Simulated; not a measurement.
# Si2ThOs2, r2SCAN: a self-consistent calculation at fixed positions

Program: an electronic-structure code (development build), plane waves with its own PAW datasets. The cell matches entry 1538228 of the Crystallography Open Database, at 1.029 times its volume per atom.

## Input

Lengths are in Å, energies in eV and positions fractional. Keys for the starting density, mixing and convergence are left out.

```yaml
crystal:
  lattice:
    - [-2.11492061, 2.11492061, 4.95199445]
    - [2.11492061, -2.11492061, 4.95199445]
    - [2.11492061, 2.11492061, -4.95199445]
  atoms:
    - { symbol: Si, position: [0.375, 0.375, 0.0] }
    - { symbol: Si, position: [0.625, 0.625, 0.0] }
    - { symbol: Th, position: [0.0, 0.0, 0.0] }
    - { symbol: Os, position: [0.75, 0.25, 0.5] }
    - { symbol: Os, position: [0.25, 0.75, 0.5] }
kpoints:
  mp_grid: { grid: [5, 5, 6], shift: [0.0, 0.0, 0.0] }
magnetization:
  spin_polarized: false
scf:
  occupations: { method: tetrahedron }
  lower_state_search: "off"
hamiltonian:
  pseudopotentials: { kind: paw }
  xc: r2scan
basis:
  ecutwfc: 500
```

## Result

- Free energy: -37321.9421 eV per cell, -7464.3884 eV per atom (its zero depends on the PAW datasets)
- Valence electrons: 52
- k-points at the start of the run: 48
- Spin: not polarised

Electrons near each atom are the smooth valence density's integral over a sphere (radii in Å: Si 1.40, Th 1.40, Os 1.40). The spheres may overlap, only waves up to 11 Å⁻¹ are summed, and the values aren't ionic charges.

| Atom | Electrons |
|---|---|
| Si 1 | 3.96 |
| Si 2 | 3.96 |
| Th 3 | 8.50 |
| Os 4 | 15.08 |
| Os 5 | 15.08 |

Long-wave Fourier components of the smooth valence density, as its integral over the cell times exp(-iG·r), in electrons:

| h k l | d, Å | Re | Im |
|---|---|---|---|
| 1 1 -1 | 4.952 | -18.3 | 0.00 |
| 0 1 0 | 3.890 | 3.18 | 0.00 |
| 0 1 -1 | 3.890 | 3.18 | 0.00 |
| 1 0 0 | 3.890 | 3.18 | 0.00 |
| 1 0 -1 | 3.890 | 3.18 | 0.00 |
| 0 0 1 | 2.991 | -12.3 | 0.00 |
| 1 -1 0 | 2.991 | -12.3 | 0.00 |
| 1 2 -2 | 2.603 | 3.61 | 0.00 |
| 1 2 -1 | 2.603 | 3.61 | 0.00 |
| 2 1 -2 | 2.603 | 3.61 | 0.00 |
| 2 1 -1 | 2.603 | 3.61 | 0.00 |
| 0 2 -1 | 2.560 | 17.7 | 0.00 |
| 1 1 0 | 2.560 | 17.7 | 0.00 |
| 1 1 -2 | 2.560 | 17.6 | 0.00 |

This state isn't known to be the ground state.
